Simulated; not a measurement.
# Er3Ge3Rh3, PBE: a self-consistent calculation at fixed positions

Program: an electronic-structure code (development build), plane waves with its own PAW datasets. The cell is a known structure type with other elements put in, then strained and with its atoms displaced. It was generated, and needn't be a real material.

## Input

Lengths are in Å, energies in eV and positions fractional. Keys for the starting density, mixing and convergence are left out.

```yaml
crystal:
  lattice:
    - [7.15532, -0.017222, 0.020796]
    - [-3.592574, 6.355488, 0.053184]
    - [0.010695, 0.037757, 3.745224]
  atoms:
    - { symbol: Er, position: [0.586871, 0.010581, 0.508193] }
    - { symbol: Er, position: [0.407835, 0.427071, 0.498645] }
    - { symbol: Er, position: [0.012639, 0.6057, 0.514368] }
    - { symbol: Ge, position: [0.22245, 0.980627, 0.000613] }
    - { symbol: Ge, position: [0.761698, 0.734407, 0.955191] }
    - { symbol: Ge, position: [0.994647, 0.212977, 0.023038] }
    - { symbol: Rh, position: [0.991662, 0.994902, 0.467364] }
    - { symbol: Rh, position: [0.356567, 0.693887, 0.020384] }
    - { symbol: Rh, position: [0.674899, 0.338815, 0.993478] }
kpoints:
  mp_grid: { grid: [3, 3, 5], shift: [0.0, 0.0, 0.0] }
magnetization:
  spin_polarized: false
scf:
  occupations: { method: fermi_dirac }
  lower_state_search: "off"
hamiltonian:
  pseudopotentials: { kind: paw }
  xc: pbe
basis:
  ecutwfc: 420
```

## Result

- Free energy: -68357.9822 eV per cell, -7595.3314 eV per atom (its zero depends on the PAW datasets)
- Energy extrapolated to zero smearing: -68357.1592 eV per cell
- Valence electrons: 159
- k-points at the start of the run: 23
- Spin: not polarised

Electrons near each atom are the smooth valence density's integral over a sphere (radii in Å: Er 1.40, Ge 1.40, Rh 1.40). The spheres may overlap, only waves up to 11 Å⁻¹ are summed, and the values aren't ionic charges.

| Atom | Electrons |
|---|---|
| Er 1 | 20.15 |
| Er 2 | 20.09 |
| Er 3 | 20.13 |
| Ge 4 | 13.06 |
| Ge 5 | 13.07 |
| Ge 6 | 13.11 |
| Rh 7 | 16.65 |
| Rh 8 | 16.36 |
| Rh 9 | 16.28 |

Long-wave Fourier components of the smooth valence density, as its integral over the cell times exp(-iG·r), in electrons:

| h k l | d, Å | Re | Im |
|---|---|---|---|
| 0 1 0 | 6.346 | 2.64 | 5.81 |
| 1 -1 0 | 6.246 | 0.72 | -1.57 |
| 1 0 0 | 6.220 | 0.92 | 0.90 |
| 0 0 1 | 3.745 | -4.70 | -0.06 |
| 1 -2 0 | 3.649 | -1.57 | 13.4 |
| 1 1 0 | 3.634 | 14.6 | 9.67 |
| 2 -1 0 | 3.578 | 12.4 | -15.1 |
| 0 1 1 | 3.254 | -2.65 | -2.80 |
| 1 0 1 | 3.229 | -4.97 | 0.29 |
| 1 -1 -1 | 3.219 | -3.92 | -1.41 |
| 1 -1 1 | 3.205 | 4.05 | -4.07 |
| 0 1 -1 | 3.197 | 3.82 | 3.05 |
| 1 0 -1 | 3.187 | 4.25 | 4.43 |
| 0 2 0 | 3.173 | 16.4 | -5.18 |

This state isn't known to be the ground state.
